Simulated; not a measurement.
# Se5I2Mo2, r2SCAN with spin-orbit coupling: a self-consistent calculation at fixed positions

Program: an electronic-structure code (development build), plane waves with its own PAW datasets. The cell is a crystal's, with a point defect. It was generated, and needn't be a real material.

## Input

Lengths are in Å, energies in eV and positions fractional. Keys for the starting density, mixing and convergence are left out.

```yaml
crystal:
  lattice:
    - [3.419128, 6.348672, 0.116939]
    - [-3.667072, 6.491823, -0.106398]
    - [0.198749, 0.005416, 6.442046]
  atoms:
    - { symbol: Se, position: [0.161966, 0.160171, 0.252017] }
    - { symbol: Se, position: [0.839355, 0.325939, 0.745472] }
    - { symbol: Se, position: [0.667648, 0.157264, 0.243704] }
    - { symbol: Se, position: [0.839792, 0.842744, 0.750558] }
    - { symbol: Se, position: [0.316859, 0.834726, 0.741389] }
    - { symbol: I, position: [0.663416, 0.666917, 0.254965] }
    - { symbol: I, position: [0.342141, 0.320985, 0.746195] }
    - { symbol: Mo, position: [0.001991, 0.993142, 0.995992] }
    - { symbol: Mo, position: [0.004724, 0.998599, 0.503099] }
kpoints:
  mp_grid: { grid: [3, 3, 3], shift: [0.0, 0.0, 0.0] }
magnetization:
  noncollinear: true
  spin_orbit: true
scf:
  occupations: { method: gaussian, width: 0.1672 }
hamiltonian:
  pseudopotentials: { kind: paw_fr }
  xc: r2scan
basis:
  ecutwfc: 500
```

## Result

- Free energy: -52328.4435 eV per cell, -5814.2715 eV per atom (its zero depends on the PAW datasets)
- Energy extrapolated to zero smearing: -52328.3674 eV per cell
- Valence electrons: 142
- k-points at the start of the run: 14
- Spin: spinor wavefunctions, with every site's spin moment under 0.01 μB

Electrons near each atom are the smooth valence density's integral over a sphere (radii in Å: Se 1.40, I 1.40, Mo 1.40). The spheres may overlap, only waves up to 11 Å⁻¹ are summed, and the values aren't ionic charges.

| Atom | Electrons |
|---|---|
| Se 1 | 14.82 |
| Se 2 | 14.82 |
| Se 3 | 14.85 |
| Se 4 | 14.89 |
| Se 5 | 15.01 |
| I 6 | 14.96 |
| I 7 | 14.95 |
| Mo 8 | 12.43 |
| Mo 9 | 12.40 |

Long-wave Fourier components of the smooth valence density, as its integral over the cell times exp(-iG·r), in electrons:

| h k l | d, Å | Re | Im |
|---|---|---|---|
| 0 0 1 | 6.433 | -1.57 | 15.1 |
| 1 1 0 | 6.416 | 18.9 | -11.4 |
| 0 1 0 | 6.300 | 34.3 | -12.6 |
| 1 0 0 | 6.093 | 17.7 | 11.3 |
| 0 1 -1 | 4.627 | 9.99 | 4.78 |
| 1 0 1 | 4.551 | 12.6 | 9.57 |
| 1 1 1 | 4.551 | -13.0 | 11.0 |
| 1 1 -1 | 4.535 | 13.0 | -6.60 |
| 0 1 1 | 4.385 | -9.23 | -5.18 |
| 1 0 -1 | 4.306 | -11.9 | -7.28 |
| 1 2 0 | 3.726 | 30.1 | 4.02 |
| 2 1 0 | 3.598 | 5.30 | -3.00 |
| 1 -1 0 | 3.536 | 28.9 | -1.32 |
| 1 2 -1 | 3.267 | 2.86 | 11.8 |

A later search on this cell and these settings reached a state 42 meV per atom lower, so the state above isn't the ground state.
